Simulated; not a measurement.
# La2B4C4, Hartree-Fock: a self-consistent calculation at fixed positions

Program: an electronic-structure code (development build), plane waves with its own PAW datasets. The cell matches entry 1526157 of the Crystallography Open Database, at 1.014 times its volume per atom.

## Input

Lengths are in Å, energies in eV and positions fractional. Keys for the starting density, mixing and convergence are left out.

```yaml
crystal:
  lattice:
    - [5.426162, 0.0, 0.0]
    - [0.0, 5.426162, 0.0]
    - [0.0, 0.0, 3.976406]
  atoms:
    - { symbol: La, position: [0.0, 0.0, 0.0] }
    - { symbol: La, position: [0.5, 0.5, 0.0] }
    - { symbol: B, position: [0.3613, 0.8613, 0.5] }
    - { symbol: B, position: [0.1387, 0.3613, 0.5] }
    - { symbol: B, position: [0.6387, 0.1387, 0.5] }
    - { symbol: B, position: [0.8613, 0.6387, 0.5] }
    - { symbol: C, position: [0.1601, 0.6601, 0.5] }
    - { symbol: C, position: [0.3399, 0.1601, 0.5] }
    - { symbol: C, position: [0.8399, 0.3399, 0.5] }
    - { symbol: C, position: [0.6601, 0.8399, 0.5] }
kpoints:
  mp_grid: { grid: [2, 2, 3], shift: [0, 0, 0] }
magnetization:
  spin_polarized: false
scf:
  occupations: { method: cold, width: 0.1418 }
hamiltonian:
  pseudopotentials: { kind: paw }
  xc: hf
basis:
  ecutwfc: 420
```

## Result

The hybrid ran on the mesh above. Its free energy and density were then corrected to a 4×4×5 mesh, by adding the change that a PBE run showed between the two meshes.

- Free energy: -13952.0601 eV per cell, -1395.2060 eV per atom (its zero depends on the PAW datasets)
- Valence electrons: 50
- k-points at the start of the run: 6
- Spin: not polarised

Electrons near each atom are the smooth valence density's integral over a sphere (radii in Å: La 1.40, B 1.15, C 1.06). The spheres may overlap, only waves up to 11 Å⁻¹ are summed, and the values aren't ionic charges.

| Atom | Electrons |
|---|---|
| La 1 | 8.13 |
| La 2 | 8.13 |
| B 3 | 3.71 |
| B 4 | 3.71 |
| B 5 | 3.71 |
| B 6 | 3.71 |
| C 7 | 4.33 |
| C 8 | 4.33 |
| C 9 | 4.33 |
| C 10 | 4.33 |

Long-wave Fourier components of the smooth valence density, as its integral over the cell times exp(-iG·r), in electrons:

| h k l | d, Å | Re | Im |
|---|---|---|---|
| 0 0 1 | 3.976 | -8.17 | 0.00 |
| 1 1 0 | 3.837 | 4.69 | 0.00 |
| 1 -1 0 | 3.837 | 4.69 | 0.00 |
| 1 1 1 | 2.761 | 11.2 | 0.00 |
| 1 1 -1 | 2.761 | 11.2 | 0.00 |
| 1 -1 1 | 2.761 | 11.2 | 0.00 |
| 1 -1 -1 | 2.761 | 11.2 | 0.00 |
| 0 2 0 | 2.713 | 1.63 | 0.00 |
| 2 0 0 | 2.713 | 1.63 | 0.00 |
| 1 2 0 | 2.427 | -3.08 | 0.00 |
| 1 -2 0 | 2.427 | 3.08 | 0.00 |
| 2 1 0 | 2.427 | 3.08 | 0.00 |
| 2 -1 0 | 2.427 | -3.08 | 0.00 |
| 0 2 1 | 2.241 | 7.55 | 0.00 |

This state isn't known to be the ground state.
